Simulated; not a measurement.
# I3CsGe, r2SCAN: a self-consistent calculation at fixed positions

Program: an electronic-structure code (development build), plane waves with its own PAW datasets. The cell is strained, with displaced atoms. It was generated, and needn't be a real material.

## Input

Lengths are in Å, energies in eV and positions fractional. Keys for the starting density, mixing and convergence are left out.

```yaml
crystal:
  lattice:
    - [4.17041, 2.315984, 3.738132]
    - [-4.113513, 2.29972, 3.681994]
    - [0.014363, -4.478474, 3.616433]
  atoms:
    - { symbol: I, position: [0.51012, 0.99407, 0.511471], spin: 0.2 }
    - { symbol: I, position: [0.515889, 0.515499, 0.988678], spin: 0.2 }
    - { symbol: I, position: [0.988354, 0.491447, 0.51874], spin: 0.2 }
    - { symbol: Cs, position: [0.005988, 0.001836, 0.018727], spin: 0.2 }
    - { symbol: Ge, position: [0.545096, 0.558958, 0.528836], spin: 0.2 }
kpoints:
  mp_grid: { grid: [3, 3, 3], shift: [0.5, 0.5, 0.5] }
magnetization:
  spin_polarized: true
scf:
  occupations: { method: fermi_dirac, width: 0.0296 }
hamiltonian:
  pseudopotentials: { kind: paw }
  xc: r2scan
basis:
  ecutwfc: 500
total_charge: -1.0
```

## Result

- Free energy: -32569.6956 eV per cell, -6513.9391 eV per atom (its zero depends on the PAW datasets)
- Energy extrapolated to zero smearing: -32569.6941 eV per cell
- Valence electrons: 75
- k-points at the start of the run: 14
- Spin: collinear
- Total spin moment of the cell: about 0.9 μB

Electrons near each atom are the smooth valence density's integral over a sphere (radii in Å: I 1.40, Cs 1.40, Ge 1.40). The spheres may overlap, only waves up to 11 Å⁻¹ are summed, and the values aren't ionic charges. The spin moments are the program's own, from other spheres that don't overlap.

| Atom | Electrons | Spin moment, μB |
|---|---|---|
| I 1 | 15.20 | 0.02 |
| I 2 | 15.22 | 0.02 |
| I 3 | 15.18 | 0.01 |
| Cs 4 | 6.69 | 0.01 |
| Ge 5 | 12.96 | 0.30 |

Long-wave Fourier components of the smooth valence density, as its integral over the cell times exp(-iG·r), in electrons:

| h k l | d, Å | Re | Im |
|---|---|---|---|
| 1 0 0 | 6.029 | -20.3 | 6.71 |
| 0 1 0 | 5.952 | -20.0 | 5.60 |
| 0 0 1 | 5.713 | -20.4 | 5.24 |
| 1 0 1 | 4.341 | 2.10 | -6.63 |
| 1 1 0 | 4.336 | 0.97 | -11.0 |
| 0 1 1 | 4.300 | 1.73 | -6.57 |
| 1 -1 0 | 4.142 | 3.34 | 1.87 |
| 1 0 -1 | 3.976 | 3.53 | -0.90 |
| 0 1 -1 | 3.963 | 3.05 | 1.25 |
| 1 1 1 | 3.678 | 32.2 | 4.60 |
| 1 -1 1 | 3.359 | 26.4 | -1.82 |
| 1 -1 -1 | 3.347 | 26.8 | -1.98 |
| 1 1 -1 | 3.267 | 26.3 | 5.05 |
| 2 0 0 | 3.014 | 41.3 | -7.21 |

This state isn't known to be the ground state.
